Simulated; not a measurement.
# Bi2F2I2, r2SCAN: a self-consistent calculation at fixed positions

Program: an electronic-structure code (development build), plane waves with its own PAW datasets. The cell is a known structure type with other elements put in, at an estimated volume. It was generated, and needn't be a real material.

## Input

Lengths are in Å, energies in eV and positions fractional. Keys for the starting density, mixing and convergence are left out.

```yaml
crystal:
  lattice:
    - [3.991696, 0.0, 0.0]
    - [0.0, 3.991696, 0.0]
    - [0.0, 0.0, 9.149603]
  atoms:
    - { symbol: Bi, position: [0.25, 0.25, 0.13358] }
    - { symbol: Bi, position: [0.75, 0.75, 0.86642] }
    - { symbol: F, position: [0.25, 0.75, 0.0] }
    - { symbol: F, position: [0.75, 0.25, 0.0] }
    - { symbol: I, position: [0.25, 0.25, 0.66586] }
    - { symbol: I, position: [0.75, 0.75, 0.33414] }
kpoints:
  mp_grid: { grid: [5, 5, 2], shift: [0.0, 0.0, 0.5] }
magnetization:
  spin_polarized: false
scf:
  occupations: { method: fermi_dirac }
  lower_state_search: "off"
hamiltonian:
  pseudopotentials: { kind: paw }
  xc: r2scan
basis:
  ecutwfc: 500
```

## Result

- Free energy: -41496.6026 eV per cell, -6916.1004 eV per atom (its zero depends on the PAW datasets)
- Energy extrapolated to zero smearing: -41496.5787 eV per cell
- Valence electrons: 78
- k-points at the start of the run: 6
- Spin: not polarised

Electrons near each atom are the smooth valence density's integral over a sphere (radii in Å: Bi 1.40, F 0.96, I 1.40). The spheres may overlap, only waves up to 11 Å⁻¹ are summed, and the values aren't ionic charges.

| Atom | Electrons |
|---|---|
| Bi 1 | 12.66 |
| Bi 2 | 12.66 |
| F 3 | 6.77 |
| F 4 | 6.77 |
| I 5 | 15.09 |
| I 6 | 15.09 |

Long-wave Fourier components of the smooth valence density, as its integral over the cell times exp(-iG·r), in electrons:

| h k l | d, Å | Re | Im |
|---|---|---|---|
| 0 0 1 | 9.150 | 15.8 | 0.00 |
| 0 0 2 | 4.575 | -2.98 | 0.00 |
| 0 1 1 | 3.659 | 6.36 | 0.00 |
| 0 1 -1 | 3.659 | -6.36 | 0.00 |
| 1 0 1 | 3.659 | 6.36 | 0.00 |
| 1 0 -1 | 3.659 | -6.36 | 0.00 |
| 0 0 3 | 3.050 | 18.5 | 0.00 |
| 0 1 2 | 3.008 | -33.2 | 0.00 |
| 0 1 -2 | 3.008 | 33.2 | 0.00 |
| 1 0 2 | 3.008 | -33.2 | 0.00 |
| 1 0 -2 | 3.008 | 33.2 | 0.00 |
| 1 1 0 | 2.823 | -23.3 | 0.00 |
| 1 -1 0 | 2.823 | 23.3 | 0.00 |
| 1 1 1 | 2.697 | 10.1 | 0.00 |

This state isn't known to be the ground state.
